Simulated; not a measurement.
# Ce2Ir4, a composed functional: a self-consistent calculation at fixed positions

Program: an electronic-structure code (development build), plane waves with its own PAW datasets. The cell is a known structure type with other elements put in, at an estimated volume. It was generated, and needn't be a real material.

## Input

Lengths are in Å, energies in eV and positions fractional. Keys for the starting density, mixing and convergence are left out.

```yaml
crystal:
  lattice:
    - [0.0, 3.787063, 3.787063]
    - [3.787063, 0.0, 3.787063]
    - [3.787063, 3.787063, 0.0]
  atoms:
    - { symbol: Ce, position: [0.0, 0.0, 0.0] }
    - { symbol: Ce, position: [0.25, 0.25, 0.25] }
    - { symbol: Ir, position: [0.625, 0.625, 0.625] }
    - { symbol: Ir, position: [0.125, 0.625, 0.625] }
    - { symbol: Ir, position: [0.625, 0.625, 0.125] }
    - { symbol: Ir, position: [0.625, 0.125, 0.625] }
kpoints:
  mp_grid: { grid: [4, 4, 4], shift: [0.0, 0.0, 0.0] }
magnetization:
  spin_polarized: false
scf:
  occupations: { method: fermi_dirac, width: 0.0644 }
  lower_state_search: "off"
hamiltonian:
  pseudopotentials: { kind: paw }
  xc: { exchange: { rpw86: 0.19, b88: 0.81 }, correlation: pbe }
basis:
  ecutwfc: 420
```

## Result

- Free energy: -61146.1274 eV per cell, -10191.0212 eV per atom (its zero depends on the PAW datasets)
- Energy extrapolated to zero smearing: -61146.0694 eV per cell
- Valence electrons: 92
- k-points at the start of the run: 8
- Spin: not polarised

Electrons near each atom are the smooth valence density's integral over a sphere (radii in Å: Ce 1.40, Ir 1.40). The spheres may overlap, only waves up to 11 Å⁻¹ are summed, and the values aren't ionic charges.

| Atom | Electrons |
|---|---|
| Ce 1 | 9.48 |
| Ce 2 | 9.48 |
| Ir 3 | 16.16 |
| Ir 4 | 16.16 |
| Ir 5 | 16.16 |
| Ir 6 | 16.16 |

Long-wave Fourier components of the smooth valence density, as its integral over the cell times exp(-iG·r), in electrons:

| h k l | d, Å | Re | Im |
|---|---|---|---|
| 0 0 1 | 4.373 | -11.1 | 11.1 |
| 0 1 0 | 4.373 | -11.1 | 11.1 |
| 1 0 0 | 4.373 | -11.1 | 11.1 |
| 1 1 1 | 4.373 | -11.1 | -11.1 |
| 0 1 -1 | 2.678 | 7.14 | 0.00 |
| 1 0 -1 | 2.678 | 7.14 | 0.00 |
| 1 1 2 | 2.678 | 7.14 | 0.00 |
| 1 -1 0 | 2.678 | 7.14 | 0.00 |
| 1 2 1 | 2.678 | 7.14 | 0.00 |
| 2 1 1 | 2.678 | 7.14 | 0.00 |
| 0 1 2 | 2.284 | 12.5 | 12.5 |
| 0 2 1 | 2.284 | 12.5 | 12.5 |
| 1 0 2 | 2.284 | 12.5 | 12.5 |
| 1 1 -1 | 2.284 | 12.5 | -12.5 |

This state isn't known to be the ground state.
